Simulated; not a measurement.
# Ce2Ir4Si4, PBE: a self-consistent calculation at fixed positions

Program: an electronic-structure code (development build), plane waves with its own PAW datasets. The cell matches entry 1535978 of the Crystallography Open Database, at 1.024 times its volume per atom.

## Input

Lengths are in Å, energies in eV and positions fractional. Keys for the starting density, mixing and convergence are left out.

```yaml
crystal:
  lattice:
    - [-2.05996531, 2.05996531, 5.12426575]
    - [2.05996531, -2.05996531, 5.12426575]
    - [4.11993063, 4.11993063, -10.24853151]
  atoms:
    - { symbol: Ce, position: [0.0, 0.0, 0.0], spin: 1.0 }
    - { symbol: Ce, position: [0.0, 0.0, 0.5], spin: -1.0 }
    - { symbol: Ir, position: [0.75, 0.25, 0.25], spin: 1.0 }
    - { symbol: Ir, position: [0.75, 0.25, 0.75], spin: -1.0 }
    - { symbol: Ir, position: [0.25, 0.75, 0.25], spin: 1.0 }
    - { symbol: Ir, position: [0.25, 0.75, 0.75], spin: -1.0 }
    - { symbol: Si, position: [0.3758, 0.3758, 0.0] }
    - { symbol: Si, position: [0.3758, 0.3758, 0.5] }
    - { symbol: Si, position: [0.6242, 0.6242, 0.0] }
    - { symbol: Si, position: [0.6242, 0.6242, 0.5] }
kpoints:
  mp_grid: { grid: [5, 5, 3], shift: [0.5, 0.5, 0.5] }
magnetization:
  spin_polarized: true
scf:
  occupations: { method: fermi_dirac }
hamiltonian:
  pseudopotentials: { kind: paw }
  xc: pbe
basis:
  ecutwfc: 420
```

## Result

- Free energy: -63446.1380 eV per cell, -6344.6138 eV per atom (its zero depends on the PAW datasets)
- Energy extrapolated to zero smearing: -63445.9557 eV per cell
- Valence electrons: 108
- k-points at the start of the run: 24
- Spin: collinear
- Total spin moment of the cell: about 0.0 μB

Electrons near each atom are the smooth valence density's integral over a sphere (radii in Å: Ce 1.40, Ir 1.40, Si 1.40). The spheres may overlap, only waves up to 11 Å⁻¹ are summed, and the values aren't ionic charges. The spin moments are the program's own, from other spheres that don't overlap.

| Atom | Electrons | Spin moment, μB |
|---|---|---|
| Ce 1 | 9.33 | 0.48 |
| Ce 2 | 9.33 | -0.48 |
| Ir 3 | 16.19 | 0.00 |
| Ir 4 | 16.19 | 0.00 |
| Ir 5 | 16.19 | 0.00 |
| Ir 6 | 16.19 | 0.00 |
| Si 7 | 3.91 | 0.00 |
| Si 8 | 3.91 | 0.00 |
| Si 9 | 3.91 | 0.00 |
| Si 10 | 3.91 | 0.00 |

Long-wave Fourier components of the smooth valence density, as its integral over the cell times exp(-iG·r), in electrons:

| h k l | d, Å | Re | Im |
|---|---|---|---|
| 1 1 -2 | 5.124 | -39.2 | 0.00 |
| 1 0 -2 | 3.823 | 7.66 | 0.00 |
| 0 1 -2 | 3.823 | 7.66 | 0.00 |
| 1 0 0 | 3.823 | 7.66 | 0.00 |
| 0 1 0 | 3.823 | 7.66 | 0.00 |
| 0 0 2 | 2.913 | -26.3 | 0.00 |
| 1 -1 0 | 2.913 | -26.3 | 0.00 |
| 2 1 -4 | 2.630 | 8.92 | 0.00 |
| 1 2 -4 | 2.630 | 8.92 | 0.00 |
| 2 1 -2 | 2.630 | 8.92 | 0.00 |
| 1 2 -2 | 2.630 | 8.92 | 0.00 |
| 2 2 -4 | 2.562 | 37.0 | 0.00 |
| 1 1 -4 | 2.533 | 39.1 | 0.00 |
| 1 1 0 | 2.533 | 39.1 | 0.00 |

This state isn't known to be the ground state. An open f shell has many self-consistent states, and a run often ends in a higher one.
